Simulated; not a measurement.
# La2Pb6, r2SCAN: a self-consistent calculation at fixed positions

Program: an electronic-structure code (development build), plane waves with its own PAW datasets. The cell is strained, with displaced atoms. It was generated, and needn't be a real material.

## Input

Lengths are in Å, energies in eV and positions fractional. Keys for the starting density, mixing and convergence are left out.

```yaml
crystal:
  lattice:
    - [4.914333, -0.104148, -4.914616]
    - [-0.056555, 4.880655, 0.047592]
    - [4.864177, -0.008963, 4.864461]
  atoms:
    - { symbol: La, position: [0.050457, 0.996893, 0.999427] }
    - { symbol: La, position: [0.548198, 0.919311, 0.50981] }
    - { symbol: Pb, position: [0.206594, 0.461476, 0.685795] }
    - { symbol: Pb, position: [0.697785, 0.482019, 0.238722] }
    - { symbol: Pb, position: [0.966349, 0.937742, 0.478501] }
    - { symbol: Pb, position: [0.474592, 0.933466, 0.004004] }
    - { symbol: Pb, position: [0.269659, 0.500839, 0.241336] }
    - { symbol: Pb, position: [0.747758, 0.489057, 0.825613] }
kpoints:
  mp_grid: { grid: [3, 4, 3], shift: [0.5, 0.0, 0.0] }
magnetization:
  spin_polarized: false
scf:
  occupations: { method: gaussian, width: 0.02 }
  lower_state_search: "off"
hamiltonian:
  pseudopotentials: { kind: paw }
  xc: r2scan
basis:
  ecutwfc: 500
```

## Result

- Free energy: -84056.5695 eV per cell, -10507.0712 eV per atom (its zero depends on the PAW datasets)
- Energy extrapolated to zero smearing: -84056.5689 eV per cell
- Valence electrons: 106
- k-points at the start of the run: 19
- Spin: not polarised

Electrons near each atom are the smooth valence density's integral over a sphere (radii in Å: La 1.40, Pb 1.40). The spheres may overlap, only waves up to 11 Å⁻¹ are summed, and the values aren't ionic charges.

| Atom | Electrons |
|---|---|
| La 1 | 8.25 |
| La 2 | 8.29 |
| Pb 3 | 12.09 |
| Pb 4 | 12.20 |
| Pb 5 | 12.13 |
| Pb 6 | 12.17 |
| Pb 7 | 12.17 |
| Pb 8 | 12.14 |

Long-wave Fourier components of the smooth valence density, as its integral over the cell times exp(-iG·r), in electrons:

| h k l | d, Å | Re | Im |
|---|---|---|---|
| 1 0 0 | 6.948 | -2.47 | 0.40 |
| 0 0 1 | 6.879 | 2.41 | -3.65 |
| 1 0 -1 | 4.889 | -8.58 | -5.00 |
| 1 0 1 | 4.888 | -9.44 | 6.53 |
| 0 1 0 | 4.879 | -9.48 | 7.62 |
| 1 -1 0 | 4.051 | 4.10 | 3.32 |
| 0 1 -1 | 3.985 | -3.28 | -2.93 |
| 0 1 1 | 3.975 | 0.90 | -1.10 |
| 1 1 0 | 3.938 | 1.10 | -3.12 |
| 1 -1 1 | 3.494 | -9.20 | -13.7 |
| 1 -1 -1 | 3.487 | -8.26 | -4.39 |
| 2 0 0 | 3.474 | -7.30 | -7.43 |
| 0 0 2 | 3.440 | -1.50 | -0.01 |
| 1 1 -1 | 3.421 | -4.61 | -7.76 |

This state isn't known to be the ground state.
